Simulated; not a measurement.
# Ba2Ti2O6, PBE: a self-consistent calculation at fixed positions

Program: an electronic-structure code (development build), plane waves with its own PAW datasets. The cell matches entry 9016084 of the Crystallography Open Database, at 0.988 times its volume per atom.

## Input

Lengths are in Å, energies in eV and positions fractional. Keys for the starting density, mixing and convergence are left out.

```yaml
crystal:
  lattice:
    - [-7.93712657, 0.0, 0.0]
    - [0.0, -2.82598641, 2.83470229]
    - [0.0, 2.82598641, 2.83470229]
  atoms:
    - { symbol: Ba, position: [0.0, 0.0, 0.0] }
    - { symbol: Ba, position: [0.5, 0.0, 0.0] }
    - { symbol: Ti, position: [0.25, 0.5079, 0.5079] }
    - { symbol: Ti, position: [0.75, 0.5079, 0.5079] }
    - { symbol: O, position: [0.0, 0.4921, 0.4921] }
    - { symbol: O, position: [0.5, 0.4921, 0.4921] }
    - { symbol: O, position: [0.25, 0.99371, 0.50251] }
    - { symbol: O, position: [0.75, 0.99371, 0.50251] }
    - { symbol: O, position: [0.25, 0.50251, 0.99371] }
    - { symbol: O, position: [0.75, 0.50251, 0.99371] }
kpoints:
  mp_grid: { grid: [3, 5, 5], shift: [0.5, 0.5, 0.5] }
magnetization:
  spin_polarized: false
scf:
  occupations: { method: fermi_dirac }
hamiltonian:
  pseudopotentials: { kind: paw }
  xc: pbe
basis:
  ecutwfc: 420
```

## Result

- Free energy: -20319.1121 eV per cell, -2031.9112 eV per atom (its zero depends on the PAW datasets)
- Energy extrapolated to zero smearing: -20319.1121 eV per cell
- Valence electrons: 80
- k-points at the start of the run: 18
- Spin: not polarised

Electrons near each atom are the smooth valence density's integral over a sphere (radii in Å: Ba 1.40, Ti 1.40, O 0.95). The spheres may overlap, only waves up to 11 Å⁻¹ are summed, and the values aren't ionic charges.

| Atom | Electrons |
|---|---|
| Ba 1 | 7.46 |
| Ba 2 | 7.46 |
| Ti 3 | 11.76 |
| Ti 4 | 11.76 |
| O 5 | 5.71 |
| O 6 | 5.71 |
| O 7 | 5.71 |
| O 8 | 5.71 |
| O 9 | 5.71 |
| O 10 | 5.71 |

Long-wave Fourier components of the smooth valence density, as its integral over the cell times exp(-iG·r), in electrons:

| h k l | d, Å | Re | Im |
|---|---|---|---|
| 0 0 1 | 4.003 | -17.0 | 0.94 |
| 0 1 0 | 4.003 | -17.0 | 0.94 |
| 2 0 0 | 3.969 | -17.0 | 0.00 |
| 0 1 1 | 2.835 | 11.0 | -0.95 |
| 0 1 -1 | 2.826 | 11.1 | 0.00 |
| 2 0 1 | 2.818 | 11.0 | -1.61 |
| 2 0 -1 | 2.818 | 11.0 | 1.61 |
| 2 1 0 | 2.818 | 11.0 | -1.61 |
| 2 -1 0 | 2.818 | 11.0 | 1.61 |
| 2 1 1 | 2.307 | 14.1 | 2.22 |
| 2 -1 -1 | 2.307 | 14.1 | -2.22 |
| 2 1 -1 | 2.302 | 14.0 | 0.00 |
| 2 -1 1 | 2.302 | 14.0 | 0.00 |
| 0 0 2 | 2.001 | 29.6 | -0.03 |

This state isn't known to be the ground state.
